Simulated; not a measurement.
# SnTiCo, PBE +U with spin-orbit coupling: a self-consistent calculation at fixed positions

Program: an electronic-structure code (development build), plane waves with its own PAW datasets. The cell is strained, with displaced atoms. It was generated, and needn't be a real material.

## Input

Lengths are in Å, energies in eV and positions fractional. Keys for the starting density, mixing and convergence are left out.

```yaml
crystal:
  lattice:
    - [-0.007695, 2.939302, 2.93494]
    - [2.94709, -0.002246, 2.929491]
    - [2.953156, 2.939919, -0.008313]
  atoms:
    - { symbol: Sn, position: [0.504178, 0.500456, 0.497212] }
    - { symbol: Ti, position: [0.248179, 0.257573, 0.246708] }
    - { symbol: Co, position: [0.999957, 0.996967, 0.002308] }
kpoints:
  mp_grid: { grid: [5, 5, 5], shift: [0.0, 0.5, 0.5] }
magnetization:
  noncollinear: true
  spin_orbit: true
scf:
  occupations: { method: fermi_dirac }
hamiltonian:
  pseudopotentials: { kind: paw_fr }
  xc: pbe
  hubbard:
    projectors: all-electron-ortho-atomic
    sites: [{ species: Co, l: d, u_eff: 4.44 }]
basis:
  ecutwfc: 420
```

## Result

- Free energy: -13648.0835 eV per cell, -4549.3612 eV per atom (its zero depends on the PAW datasets)
- Energy extrapolated to zero smearing: -13648.0529 eV per cell
- Valence electrons: 43
- k-points at the start of the run: 63
- Spin: spinor wavefunctions, with every site's spin moment under 0.01 μB

Electrons near each atom are the smooth valence density's integral over a sphere (radii in Å: Sn 1.40, Ti 1.40, Co 1.39). The spheres may overlap, only waves up to 11 Å⁻¹ are summed, and the values aren't ionic charges.

| Atom | Electrons |
|---|---|
| Sn 1 | 12.70 |
| Ti 2 | 11.42 |
| Co 3 | 16.67 |

Eigenvalues of the Hubbard occupation matrices (spin and orbital together):

- Co 3 3d: 0.32 0.32 0.90 0.90 0.91 0.91 0.92 0.92 0.92 0.92

Long-wave Fourier components of the smooth valence density, as the integral over the cell of the density times exp(-iG·r), in electrons:

| h k l | d, Å | Re | Im |
|---|---|---|---|
| 0 0 1 | 3.405 | 4.53 | -8.33 |
| 1 0 0 | 3.404 | 4.46 | -7.74 |
| 0 1 0 | 3.396 | 3.98 | -7.67 |
| 1 1 1 | 3.392 | 4.49 | 8.13 |
| 0 1 1 | 2.954 | 13.3 | 0.37 |
| 1 0 1 | 2.941 | 13.3 | -0.48 |
| 1 1 0 | 2.936 | 13.3 | 0.28 |
| 1 0 -1 | 2.087 | 20.5 | -0.14 |
| 1 -1 0 | 2.085 | 20.5 | -0.02 |
| 1 1 2 | 2.083 | 20.5 | -0.04 |
| 0 1 -1 | 2.079 | 20.4 | -0.12 |
| 1 2 1 | 2.078 | 20.4 | -0.16 |
| 2 1 1 | 2.077 | 20.4 | -0.18 |
| 1 -1 -1 | 1.782 | 4.07 | 4.21 |

A later search on this cell and these settings reached a state 333 meV per atom lower, so the state above isn't the ground state.
